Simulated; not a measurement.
# Ni8Mg4, r2SCAN: a self-consistent calculation at fixed positions

Program: an electronic-structure code (development build), plane waves with its own PAW datasets. The cell is a known structure type with other elements put in, then strained and with its atoms displaced. It was generated, and needn't be a real material.

## Input

Lengths are in Å, energies in eV and positions fractional. Keys for the starting density, mixing and convergence are left out.

```yaml
crystal:
  lattice:
    - [4.781604, -0.000118, -0.003724]
    - [-2.390904, 4.139473, 0.004158]
    - [-0.006042, 0.0043, 7.744431]
  atoms:
    - { symbol: Ni, position: [0.027343, 0.012879, 0.993789] }
    - { symbol: Ni, position: [0.010126, 0.011456, 0.494396] }
    - { symbol: Ni, position: [0.856141, 0.661377, 0.249327] }
    - { symbol: Ni, position: [0.15898, 0.871948, 0.741551] }
    - { symbol: Ni, position: [0.317688, 0.161696, 0.248833] }
    - { symbol: Ni, position: [0.152853, 0.316546, 0.738781] }
    - { symbol: Ni, position: [0.845297, 0.170392, 0.268919] }
    - { symbol: Ni, position: [0.629192, 0.825905, 0.74428] }
    - { symbol: Mg, position: [0.324052, 0.629203, 0.091128] }
    - { symbol: Mg, position: [0.711461, 0.370436, 0.564655] }
    - { symbol: Mg, position: [0.299287, 0.661224, 0.429839] }
    - { symbol: Mg, position: [0.667762, 0.332438, 0.926428] }
kpoints:
  mp_grid: { grid: [4, 4, 3], shift: [0.0, 0.0, 0.0] }
magnetization:
  spin_polarized: false
scf:
  occupations: { method: gaussian, width: 0.0154 }
  lower_state_search: "off"
hamiltonian:
  pseudopotentials: { kind: paw }
  xc: r2scan
basis:
  ecutwfc: 500
```

## Result

- Free energy: -54468.6598 eV per cell, -4539.0550 eV per atom (its zero depends on the PAW datasets)
- Energy extrapolated to zero smearing: -54468.6580 eV per cell
- Valence electrons: 184
- k-points at the start of the run: 26
- Spin: not polarised

Electrons near each atom are the smooth valence density's integral over a sphere (radii in Å: Ni 1.38, Mg 1.40). The spheres may overlap, only waves up to 11 Å⁻¹ are summed, and the values aren't ionic charges.

| Atom | Electrons |
|---|---|
| Ni 1 | 17.89 |
| Ni 2 | 18.10 |
| Ni 3 | 17.99 |
| Ni 4 | 18.13 |
| Ni 5 | 18.05 |
| Ni 6 | 18.10 |
| Ni 7 | 18.06 |
| Ni 8 | 17.87 |
| Mg 9 | 9.20 |
| Mg 10 | 9.18 |
| Mg 11 | 9.28 |
| Mg 12 | 9.06 |

Long-wave Fourier components of the smooth valence density, as the integral over the cell of the density times exp(-iG·r), in electrons:

| h k l | d, Å | Re | Im |
|---|---|---|---|
| 0 0 1 | 7.744 | -5.40 | -1.09 |
| 1 -1 0 | 4.141 | 30.6 | -2.06 |
| 1 0 0 | 4.141 | 37.1 | -7.29 |
| 0 1 0 | 4.139 | 30.2 | -5.37 |
| 0 0 2 | 3.872 | -41.4 | 0.11 |
| 1 -1 -1 | 3.654 | 16.3 | -5.70 |
| 1 0 -1 | 3.653 | -15.7 | 2.58 |
| 0 1 1 | 3.652 | -12.7 | 4.14 |
| 1 0 1 | 3.650 | 6.96 | -6.59 |
| 0 1 -1 | 3.649 | 11.7 | -5.74 |
| 1 -1 1 | 3.649 | -10.4 | -0.34 |
| 1 -1 -2 | 2.831 | 3.21 | 0.44 |
| 0 1 2 | 2.829 | 4.89 | 3.75 |
| 1 0 -2 | 2.829 | 9.77 | -0.58 |

This state isn't known to be the ground state. Spin polarisation was switched off, and a magnetic state may lie much lower.
